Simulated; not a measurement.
# Y2Se6Ag2Ba2, r2SCAN: a self-consistent calculation at fixed positions

Program: an electronic-structure code (development build), plane waves with its own PAW datasets. The cell is strained, with displaced atoms. It was generated, and needn't be a real material.

## Input

Lengths are in Å, energies in eV and positions fractional. Keys for the starting density, mixing and convergence are left out.

```yaml
crystal:
  lattice:
    - [4.136714, 0.033088, -0.046199]
    - [2.0136, -6.635337, -0.079737]
    - [0.115917, -0.085872, -10.633816]
  atoms:
    - { symbol: "Y", position: [0.995051, 0.977524, 0.039123] }
    - { symbol: "Y", position: [0.978691, 0.960558, 0.48578] }
    - { symbol: Se, position: [0.574883, 0.741577, 0.961533] }
    - { symbol: Se, position: [0.325465, 0.298948, 0.446128] }
    - { symbol: Se, position: [0.345568, 0.268947, 0.035254] }
    - { symbol: Se, position: [0.679528, 0.691243, 0.559029] }
    - { symbol: Ag, position: [0.542391, 0.97064, 0.754555] }
    - { symbol: Ag, position: [0.369667, 0.074528, 0.268783] }
    - { symbol: Se, position: [0.041454, 0.832888, 0.276057] }
    - { symbol: Se, position: [0.925595, 0.154879, 0.756217] }
    - { symbol: Ba, position: [0.264056, 0.535123, 0.75438] }
    - { symbol: Ba, position: [0.724012, 0.504652, 0.257272] }
kpoints:
  mp_grid: { grid: [5, 3, 2], shift: [0.0, 0.5, 0.5] }
magnetization:
  spin_polarized: false
scf:
  occupations: { method: cold, width: 0.1271 }
  lower_state_search: "off"
hamiltonian:
  pseudopotentials: { kind: paw }
  xc: r2scan
basis:
  ecutwfc: 500
```

## Result

- Free energy: -67743.1903 eV per cell, -5645.2659 eV per atom (its zero depends on the PAW datasets)
- Energy extrapolated to zero smearing: -67743.1903 eV per cell
- Valence electrons: 176
- k-points at the start of the run: 15
- Spin: not polarised

Electrons near each atom are the smooth valence density's integral over a sphere (radii in Å: Y 1.40, Se 1.40, Ag 1.40, Ba 1.40). The spheres may overlap, only waves up to 11 Å⁻¹ are summed, and the values aren't ionic charges.

| Atom | Electrons |
|---|---|
| Y 1 | 8.92 |
| Y 2 | 9.00 |
| Se 3 | 15.25 |
| Se 4 | 15.18 |
| Se 5 | 15.12 |
| Se 6 | 15.23 |
| Ag 7 | 18.33 |
| Ag 8 | 18.30 |
| Se 9 | 15.54 |
| Se 10 | 15.33 |
| Ba 11 | 7.40 |
| Ba 12 | 7.40 |

Long-wave Fourier components of the smooth valence density, as its integral over the cell times exp(-iG·r), in electrons:

| h k l | d, Å | Re | Im |
|---|---|---|---|
| 0 0 1 | 10.631 | -2.85 | -2.20 |
| 0 1 0 | 6.651 | 38.3 | 1.02 |
| 0 1 1 | 5.681 | 1.13 | -2.06 |
| 0 1 -1 | 5.596 | 7.73 | -1.80 |
| 0 0 2 | 5.315 | -11.2 | 8.77 |
| 0 1 2 | 4.187 | -23.3 | 9.17 |
| 0 1 -2 | 4.118 | -29.5 | -0.54 |
| 1 0 0 | 3.968 | -18.4 | -7.90 |
| 1 1 0 | 3.931 | -25.9 | -1.13 |
| 1 0 1 | 3.737 | -33.0 | -11.4 |
| 1 1 1 | 3.719 | 13.2 | -4.26 |
| 1 0 -1 | 3.697 | 16.6 | 4.27 |
| 1 1 -1 | 3.656 | -7.91 | -5.63 |
| 0 0 3 | 3.544 | 13.8 | -6.98 |

This state isn't known to be the ground state.
